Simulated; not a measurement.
# Mo2Br6, revPBE: a self-consistent calculation at fixed positions

Program: an electronic-structure code (development build), plane waves with its own PAW datasets. The cell is a known structure type with other elements put in, at an estimated volume. It was generated, and needn't be a real material.

## Input

Lengths are in Å, energies in eV and positions fractional. Keys for the starting density, mixing and convergence are left out.

```yaml
crystal:
  lattice:
    - [3.19217268, 5.10632346, 0.0]
    - [3.19217268, -5.10632346, 0.0]
    - [4.32930269, 0.0, -6.27568991]
  atoms:
    - { symbol: Mo, position: [0.1417, 0.8583, 0.0], spin: 2, spin_axis: [0.56784, 0.0, -0.82314] }
    - { symbol: Mo, position: [0.8583, 0.1417, 0.0], spin: -2, spin_axis: [0.56784, 0.0, -0.82314] }
    - { symbol: Br, position: [0.672, 0.332, 0.777] }
    - { symbol: Br, position: [0.668, 0.328, 0.223] }
    - { symbol: Br, position: [0.328, 0.668, 0.223] }
    - { symbol: Br, position: [0.332, 0.672, 0.777] }
    - { symbol: Br, position: [0.008, 0.008, 0.726] }
    - { symbol: Br, position: [0.992, 0.992, 0.274] }
kpoints:
  mp_grid: { grid: [4, 4, 3], shift: [0.5, 0.5, 0.0] }
magnetization:
  noncollinear: true
  spin_orbit: false
scf:
  occupations: { method: gaussian, width: 0.0658 }
hamiltonian:
  pseudopotentials: { kind: paw }
  xc: revpbe
basis:
  ecutwfc: 420
```

## Result

- Free energy: -26651.7315 eV per cell, -3331.4664 eV per atom (its zero depends on the PAW datasets)
- Energy extrapolated to zero smearing: -26651.7315 eV per cell
- Valence electrons: 70
- k-points at the start of the run: 16
- Spin: spinor wavefunctions
- Total spin moment of the cell: about (0.0, 0.0, 0.0) μB

Electrons near each atom are the smooth valence density's integral over a sphere (radii in Å: Mo 1.40, Br 1.40). The spheres may overlap, only waves up to 11 Å⁻¹ are summed, and the values aren't ionic charges. The spin moments are the program's own, under a smooth weight round each atom that overlaps its neighbours', so an atom can show some of a neighbour's spin and they needn't add up to the total.

| Atom | Electrons | Spin moment (x, y, z), μB |
|---|---|---|
| Mo 1 | 12.56 | 0.76, 0.00, -1.09 |
| Mo 2 | 12.56 | -0.76, 0.00, 1.09 |
| Br 3 | 6.16 | 0.01, 0.00, -0.01 |
| Br 4 | 6.16 | 0.01, 0.00, -0.01 |
| Br 5 | 6.16 | -0.01, 0.00, 0.01 |
| Br 6 | 6.16 | -0.01, 0.00, 0.01 |
| Br 7 | 6.19 | 0.00, 0.00, 0.00 |
| Br 8 | 6.19 | 0.00, 0.00, 0.00 |

Long-wave Fourier components of the smooth valence density, as the integral over the cell of the density times exp(-iG·r), in electrons:

| h k l | d, Å | Re | Im |
|---|---|---|---|
| 0 0 1 | 6.276 | 26.0 | 0.00 |
| 0 1 1 | 5.216 | 11.2 | 0.00 |
| 1 0 1 | 5.216 | 11.2 | 0.00 |
| 1 -1 0 | 5.106 | -5.33 | 0.00 |
| 0 1 0 | 4.673 | 13.6 | 0.00 |
| 1 0 0 | 4.673 | 13.6 | 0.00 |
| 1 -1 -1 | 3.961 | -6.59 | 0.00 |
| 1 -1 1 | 3.961 | -6.59 | 0.00 |
| 0 1 2 | 3.569 | 10.7 | 0.00 |
| 1 0 2 | 3.569 | 10.7 | 0.00 |
| 1 1 1 | 3.141 | 18.2 | 0.00 |
| 0 0 2 | 3.138 | -1.37 | 0.00 |
| 1 0 -1 | 3.077 | 7.86 | 0.00 |
| 0 1 -1 | 3.077 | 7.86 | 0.00 |

This state isn't known to be the ground state.
